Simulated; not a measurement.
# BiRb2NaO6, RPBE: a self-consistent calculation at fixed positions

Program: an electronic-structure code (development build), plane waves with its own PAW datasets. The cell is a known structure type with other elements put in, at an estimated volume, with no exact symmetry. It was generated, and needn't be a real material.

## Input

Lengths are in Å, energies in eV and positions fractional. Keys for the starting density, mixing and convergence are left out.

```yaml
crystal:
  lattice:
    - [0.1120127, 4.34189927, 4.36742675]
    - [4.54987394, -0.00772019, 4.48715964]
    - [4.47542979, 4.38718901, 0.06672296]
  atoms:
    - { symbol: Bi, position: [0.99338, 0.988431, 0.005508] }
    - { symbol: Rb, position: [0.236988, 0.253767, 0.232504] }
    - { symbol: Rb, position: [0.73022, 0.761609, 0.757965] }
    - { symbol: Na, position: [0.503164, 0.485161, 0.505253] }
    - { symbol: O, position: [0.754554, 0.253586, 0.240434] }
    - { symbol: O, position: [0.24089, 0.771316, 0.21425] }
    - { symbol: O, position: [0.263696, 0.757649, 0.768675] }
    - { symbol: O, position: [0.776514, 0.245624, 0.772148] }
    - { symbol: O, position: [0.228651, 0.273216, 0.740292] }
    - { symbol: O, position: [0.732126, 0.774449, 0.254769] }
kpoints:
  mp_grid: { grid: [4, 4, 4], shift: [0.0, 0.0, 0.0] }
magnetization:
  spin_polarized: false
scf:
  occupations: { method: tetrahedron }
  lower_state_search: "off"
hamiltonian:
  pseudopotentials: { kind: paw }
  xc: rpbe
basis:
  ecutwfc: 420
```

## Result

- Free energy: -23855.0597 eV per cell, -2385.5060 eV per atom (its zero depends on the PAW datasets)
- Valence electrons: 78
- k-points at the start of the run: 36
- Spin: not polarised

Electrons near each atom are the smooth valence density's integral over a sphere (radii in Å: Bi 1.40, Rb 1.40, Na 1.40, O 0.95). The spheres may overlap, only waves up to 11 Å⁻¹ are summed, and the values aren't ionic charges.

| Atom | Electrons |
|---|---|
| Bi 1 | 13.26 |
| Rb 2 | 7.49 |
| Rb 3 | 7.49 |
| Na 4 | 8.54 |
| O 5 | 5.42 |
| O 6 | 5.52 |
| O 7 | 5.48 |
| O 8 | 5.53 |
| O 9 | 5.40 |
| O 10 | 5.49 |

Long-wave Fourier components of the smooth valence density, as its integral over the cell times exp(-iG·r), in electrons:

| h k l | d, Å | Re | Im |
|---|---|---|---|
| 0 1 0 | 5.164 | 4.96 | 0.06 |
| 1 1 1 | 5.151 | 6.87 | 0.19 |
| 0 0 1 | 5.051 | 6.99 | -0.07 |
| 1 0 0 | 4.981 | 4.16 | 0.57 |
| 0 1 1 | 4.454 | 16.6 | 0.21 |
| 1 1 0 | 4.391 | 16.4 | -0.77 |
| 1 0 1 | 4.368 | 16.9 | -1.23 |
| 1 2 1 | 3.195 | 14.9 | 4.32 |
| 1 1 2 | 3.132 | 15.4 | 2.98 |
| 0 1 -1 | 3.116 | 14.8 | 3.33 |
| 1 -1 0 | 3.105 | 14.1 | 2.98 |
| 2 1 1 | 3.078 | 14.4 | 1.14 |
| 1 0 -1 | 3.063 | 14.2 | -0.28 |
| 1 2 2 | 2.712 | 3.53 | 0.28 |

This state isn't known to be the ground state.
